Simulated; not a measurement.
# PCdS4Zn, r2SCAN with spin-orbit coupling: a self-consistent calculation at fixed positions

Program: an electronic-structure code (development build), plane waves with its own PAW datasets. The cell is a known structure type with other elements put in, then strained and with its atoms displaced. It was generated, and needn't be a real material.

## Input

Lengths are in Å, energies in eV and positions fractional. Keys for the starting density, mixing and convergence are left out.

```yaml
crystal:
  lattice:
    - [-0.117925, 5.694998, -0.081859]
    - [6.260769, -0.117925, -0.013399]
    - [3.081829, 2.852121, -4.869966]
  atoms:
    - { symbol: P, position: [0.755756, 0.256979, 0.50259] }
    - { symbol: Cd, position: [0.495461, 0.505184, 0.971378] }
    - { symbol: S, position: [0.382872, 0.906004, 0.737894] }
    - { symbol: S, position: [0.059817, 0.114631, 0.290865] }
    - { symbol: S, position: [0.861195, 0.352722, 0.732529] }
    - { symbol: S, position: [0.6667, 0.597445, 0.268874] }
    - { symbol: Zn, position: [0.008011, 0.999184, 0.033426] }
kpoints:
  mp_grid: { grid: [4, 4, 4], shift: [0.5, 0.0, 0.5] }
magnetization:
  noncollinear: true
  spin_orbit: true
scf:
  occupations: { method: fermi_dirac }
hamiltonian:
  pseudopotentials: { kind: paw_fr }
  xc: r2scan
basis:
  ecutwfc: 500
```

## Result

- Free energy: -15966.8023 eV per cell, -2280.9718 eV per atom (its zero depends on the PAW datasets)
- Energy extrapolated to zero smearing: -15966.7443 eV per cell
- Valence electrons: 61
- k-points at the start of the run: 32
- Spin: spinor wavefunctions, with every site's spin moment under 0.01 μB

Electrons near each atom are the smooth valence density's integral over a sphere (radii in Å: P 1.39, Cd 1.40, S 1.32, Zn 1.40). The spheres may overlap, only waves up to 11 Å⁻¹ are summed, and the values aren't ionic charges.

| Atom | Electrons |
|---|---|
| P 1 | 4.83 |
| Cd 2 | 18.66 |
| S 3 | 5.30 |
| S 4 | 5.44 |
| S 5 | 5.40 |
| S 6 | 5.34 |
| Zn 7 | 11.24 |

Long-wave Fourier components of the smooth valence density, as its integral over the cell times exp(-iG·r), in electrons:

| h k l | d, Å | Re | Im |
|---|---|---|---|
| 0 1 1 | 5.261 | -6.26 | 0.84 |
| 0 1 0 | 5.236 | -6.17 | -4.17 |
| 1 0 1 | 4.961 | -5.81 | -11.7 |
| 1 0 0 | 4.842 | -5.08 | 4.71 |
| 0 0 1 | 4.821 | 20.7 | 1.05 |
| 1 -1 0 | 4.295 | 22.4 | -0.33 |
| 1 1 1 | 4.129 | 22.1 | 1.19 |
| 1 -1 1 | 3.235 | 23.5 | -10.2 |
| 1 -1 -1 | 3.180 | 23.7 | 10.5 |
| 1 1 2 | 3.173 | 22.6 | 11.8 |
| 0 2 1 | 3.128 | 13.0 | -0.78 |
| 1 1 0 | 3.100 | 24.9 | -11.2 |
| 0 1 2 | 2.865 | -5.00 | -7.75 |
| 0 1 -1 | 2.853 | -5.25 | 5.37 |

This state isn't known to be the ground state.
